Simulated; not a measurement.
# Rb2Cl6Fe2Br, RPBE +U: a self-consistent calculation at fixed positions

Program: an electronic-structure code (development build), plane waves with its own PAW datasets. The cell is a crystal's, with a point defect. It was generated, and needn't be a real material.

## Input

Lengths are in Å, energies in eV and positions fractional. Keys for the starting density, mixing and convergence are left out.

```yaml
crystal:
  lattice:
    - [3.802311, 6.459713, 0.229594]
    - [-3.925223, 6.530676, 0.183351]
    - [0.038547, 0.198733, 6.199688]
  atoms:
    - { symbol: Rb, position: [0.333197, 0.321942, 0.738982] }
    - { symbol: Rb, position: [0.674118, 0.658351, 0.269653] }
    - { symbol: Cl, position: [0.164399, 0.152374, 0.243083] }
    - { symbol: Cl, position: [0.843585, 0.322594, 0.744036] }
    - { symbol: Cl, position: [0.683855, 0.159277, 0.255939] }
    - { symbol: Cl, position: [0.83803, 0.852361, 0.747632] }
    - { symbol: Cl, position: [0.136213, 0.677645, 0.246758] }
    - { symbol: Cl, position: [0.327388, 0.845558, 0.73772] }
    - { symbol: Fe, position: [0.030669, 0.99623, 0.009892] }
    - { symbol: Fe, position: [0.982478, 0.002749, 0.50924] }
    - { symbol: Br, position: [0.648207, 0.689152, 0.752761] }
kpoints:
  mp_grid: { grid: [3, 3, 3], shift: [0.0, 0.5, 0.5] }
magnetization:
  spin_polarized: false
scf:
  occupations: { method: fermi_dirac }
  lower_state_search: "off"
hamiltonian:
  pseudopotentials: { kind: paw }
  xc: rpbe
  hubbard:
    projectors: all-electron-ortho-atomic
    sites: [{ species: Fe, l: d, u_eff: 5.94 }]
basis:
  ecutwfc: 420
```

## Result

- Free energy: -24806.7972 eV per cell, -2255.1634 eV per atom (its zero depends on the PAW datasets)
- Energy extrapolated to zero smearing: -24806.7346 eV per cell
- Valence electrons: 99
- k-points at the start of the run: 14
- Spin: not polarised

Electrons near each atom are the smooth valence density's integral over a sphere (radii in Å: Rb 1.40, Cl 1.28, Fe 1.40, Br 1.40). The spheres may overlap, only waves up to 11 Å⁻¹ are summed, and the values aren't ionic charges.

| Atom | Electrons |
|---|---|
| Rb 1 | 7.43 |
| Rb 2 | 7.47 |
| Cl 3 | 6.22 |
| Cl 4 | 6.25 |
| Cl 5 | 6.21 |
| Cl 6 | 6.35 |
| Cl 7 | 6.20 |
| Cl 8 | 6.40 |
| Fe 9 | 14.95 |
| Fe 10 | 15.04 |
| Br 11 | 6.54 |

Eigenvalues of the Hubbard occupation matrices (for one spin):

- Fe 9 3d: 0.13 0.14 0.99 1.00 1.00
- Fe 10 3d: 0.12 0.18 0.99 0.99 1.00

Long-wave Fourier components of the smooth valence density, as its integral over the cell times exp(-iG·r), in electrons:

| h k l | d, Å | Re | Im |
|---|---|---|---|
| 0 1 0 | 6.694 | 28.6 | 4.77 |
| 1 0 0 | 6.582 | 27.0 | 4.31 |
| 1 1 0 | 6.484 | 25.2 | -6.12 |
| 0 0 1 | 6.190 | -1.90 | 5.39 |
| 1 1 1 | 4.628 | 2.29 | -5.69 |
| 1 0 1 | 4.611 | -0.73 | -8.52 |
| 0 1 1 | 4.595 | -1.25 | -0.68 |
| 0 1 -1 | 4.497 | 1.85 | 1.13 |
| 1 0 -1 | 4.414 | 1.89 | -0.85 |
| 1 1 -1 | 4.341 | -2.16 | -0.61 |
| 1 -1 0 | 3.863 | 30.6 | -1.34 |
| 1 2 0 | 3.804 | 30.5 | -1.30 |
| 2 1 0 | 3.742 | 29.3 | 0.79 |
| 0 2 0 | 3.347 | 5.93 | -2.74 |

This state isn't known to be the ground state.
